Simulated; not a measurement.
# Sn2Y2Co2, a composed functional: a self-consistent calculation at fixed positions

Program: an electronic-structure code (development build), plane waves with its own PAW datasets. The cell is a known structure type with other elements put in, then strained and with its atoms displaced. It was generated, and needn't be a real material.

## Input

Lengths are in Å, energies in eV and positions fractional. Keys for the starting density, mixing and convergence are left out.

```yaml
crystal:
  lattice:
    - [2.249233, 4.114583, 0.004104]
    - [-2.33511, 4.164164, 0.064087]
    - [-0.075823, 0.049767, 5.719062]
  atoms:
    - { symbol: Sn, position: [0.324617, 0.347392, 0.255176] }
    - { symbol: Sn, position: [0.668423, 0.655672, 0.762449] }
    - { symbol: "Y", position: [0.319916, 0.346049, 0.760227] }
    - { symbol: "Y", position: [0.666013, 0.662577, 0.243582] }
    - { symbol: Co, position: [0.016939, 0.989395, 0.998279] }
    - { symbol: Co, position: [0.013062, 0.978139, 0.492264] }
kpoints:
  mp_grid: { grid: [5, 5, 3], shift: [0.5, 0.5, 0.0] }
magnetization:
  spin_polarized: false
scf:
  occupations: { method: cold, width: 0.1027 }
  lower_state_search: "off"
hamiltonian:
  pseudopotentials: { kind: paw }
  xc: { exchange: r2scan, correlation: pbesol }
basis:
  ecutwfc: 500
```

## Result

- Free energy: -30097.4340 eV per cell, -5016.2390 eV per atom (its zero depends on the PAW datasets)
- Energy extrapolated to zero smearing: -30097.4335 eV per cell
- Valence electrons: 84
- k-points at the start of the run: 38
- Spin: not polarised

Electrons near each atom are the smooth valence density's integral over a sphere (radii in Å: Sn 1.40, Y 1.40, Co 1.39). The spheres may overlap, only waves up to 11 Å⁻¹ are summed, and the values aren't ionic charges.

| Atom | Electrons |
|---|---|
| Sn 1 | 12.66 |
| Sn 2 | 12.67 |
| Y 3 | 9.25 |
| Y 4 | 9.26 |
| Co 5 | 16.43 |
| Co 6 | 16.38 |

Long-wave Fourier components of the smooth valence density, as its integral over the cell times exp(-iG·r), in electrons:

| h k l | d, Å | Re | Im |
|---|---|---|---|
| 0 0 1 | 5.717 | 1.47 | -0.63 |
| 1 1 0 | 4.138 | 12.3 | -0.02 |
| 0 1 0 | 4.045 | 9.26 | 3.26 |
| 1 0 0 | 3.974 | 12.5 | -3.20 |
| 1 1 1 | 3.379 | 5.08 | -2.53 |
| 0 1 1 | 3.352 | -5.16 | -0.86 |
| 1 1 -1 | 3.326 | -6.00 | -1.56 |
| 1 0 -1 | 3.286 | 4.78 | 0.75 |
| 0 1 -1 | 3.255 | 4.26 | 0.38 |
| 1 0 1 | 3.241 | -5.77 | 0.04 |
| 0 0 2 | 2.858 | -0.65 | 3.44 |
| 1 2 0 | 2.386 | 42.3 | 2.37 |
| 1 1 2 | 2.370 | 31.1 | 0.81 |
| 0 1 2 | 2.369 | 33.0 | 2.48 |

This state isn't known to be the ground state.
